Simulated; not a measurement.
# Pr4Ge4V2, r2SCAN: a self-consistent calculation at fixed positions

Program: an electronic-structure code (development build), plane waves with its own PAW datasets. The cell is a known structure type with other elements put in, at an estimated volume. It was generated, and needn't be a real material.

## Input

Lengths are in Å, energies in eV and positions fractional. Keys for the starting density, mixing and convergence are left out.

```yaml
crystal:
  lattice:
    - [7.45048087, 0.0, 0.0]
    - [0.0, 7.45048087, 0.0]
    - [0.0, 0.0, 4.38816007]
  atoms:
    - { symbol: Pr, position: [0.17829, 0.67829, 0.5], spin: 2.0 }
    - { symbol: Pr, position: [0.32171, 0.17829, 0.5], spin: -2.0 }
    - { symbol: Pr, position: [0.82171, 0.32171, 0.5], spin: 2.0 }
    - { symbol: Pr, position: [0.67829, 0.82171, 0.5], spin: -2.0 }
    - { symbol: Ge, position: [0.37965, 0.87966, 0.0], spin: 0.0 }
    - { symbol: Ge, position: [0.12034, 0.37965, 0.0], spin: 0.0 }
    - { symbol: Ge, position: [0.62035, 0.12034, 0.0], spin: 0.0 }
    - { symbol: Ge, position: [0.87966, 0.62035, 0.0], spin: 0.0 }
    - { symbol: V, position: [0.0, 0.0, 0.0], spin: 2.0 }
    - { symbol: V, position: [0.5, 0.5, 0.0], spin: -2.0 }
kpoints:
  mp_grid: { grid: [3, 3, 4], shift: [0.0, 0.0, 0.5] }
magnetization:
  spin_polarized: true
scf:
  occupations: { method: fermi_dirac }
hamiltonian:
  pseudopotentials: { kind: paw }
  xc: r2scan
basis:
  ecutwfc: 500
```

## Result

- Free energy: -50847.3380 eV per cell, -5084.7338 eV per atom (its zero depends on the PAW datasets)
- Energy extrapolated to zero smearing: -50847.2361 eV per cell
- Valence electrons: 134
- k-points at the start of the run: 10
- Spin: collinear
- Total spin moment of the cell: about 0.0 μB

Electrons near each atom are the smooth valence density's integral over a sphere (radii in Å: Pr 1.40, Ge 1.40, V 1.40). The spheres may overlap, only waves up to 11 Å⁻¹ are summed, and the values aren't ionic charges. The spin moments are the program's own, from other spheres that don't overlap.

| Atom | Electrons | Spin moment, μB |
|---|---|---|
| Pr 1 | 10.43 | 2.13 |
| Pr 2 | 10.43 | -2.13 |
| Pr 3 | 10.43 | 2.13 |
| Pr 4 | 10.43 | -2.13 |
| Ge 5 | 13.10 | 0.01 |
| Ge 6 | 13.10 | -0.01 |
| Ge 7 | 13.10 | 0.01 |
| Ge 8 | 13.10 | -0.01 |
| V 9 | 11.69 | 2.65 |
| V 10 | 11.69 | -2.65 |

Long-wave Fourier components of the smooth valence density, as its integral over the cell times exp(-iG·r), in electrons:

| h k l | d, Å | Re | Im |
|---|---|---|---|
| 1 1 0 | 5.268 | -11.1 | 0.00 |
| 1 -1 0 | 5.268 | -11.1 | 0.00 |
| 0 0 1 | 4.388 | 33.1 | 0.00 |
| 0 2 0 | 3.725 | 3.63 | 0.00 |
| 2 0 0 | 3.725 | 3.61 | 0.00 |
| 1 1 1 | 3.372 | 0.96 | 0.00 |
| 1 1 -1 | 3.372 | 0.96 | 0.00 |
| 1 -1 1 | 3.372 | 0.96 | 0.00 |
| 1 -1 -1 | 3.372 | 0.96 | 0.00 |
| 1 2 0 | 3.332 | 10.3 | 0.00 |
| 1 -2 0 | 3.332 | -10.3 | 0.00 |
| 2 1 0 | 3.332 | -10.3 | 0.00 |
| 2 -1 0 | 3.332 | 10.3 | 0.00 |
| 0 2 1 | 2.840 | 30.8 | 0.00 |

This state isn't known to be the ground state. An open f shell has many self-consistent states, and a run often ends in a higher one.
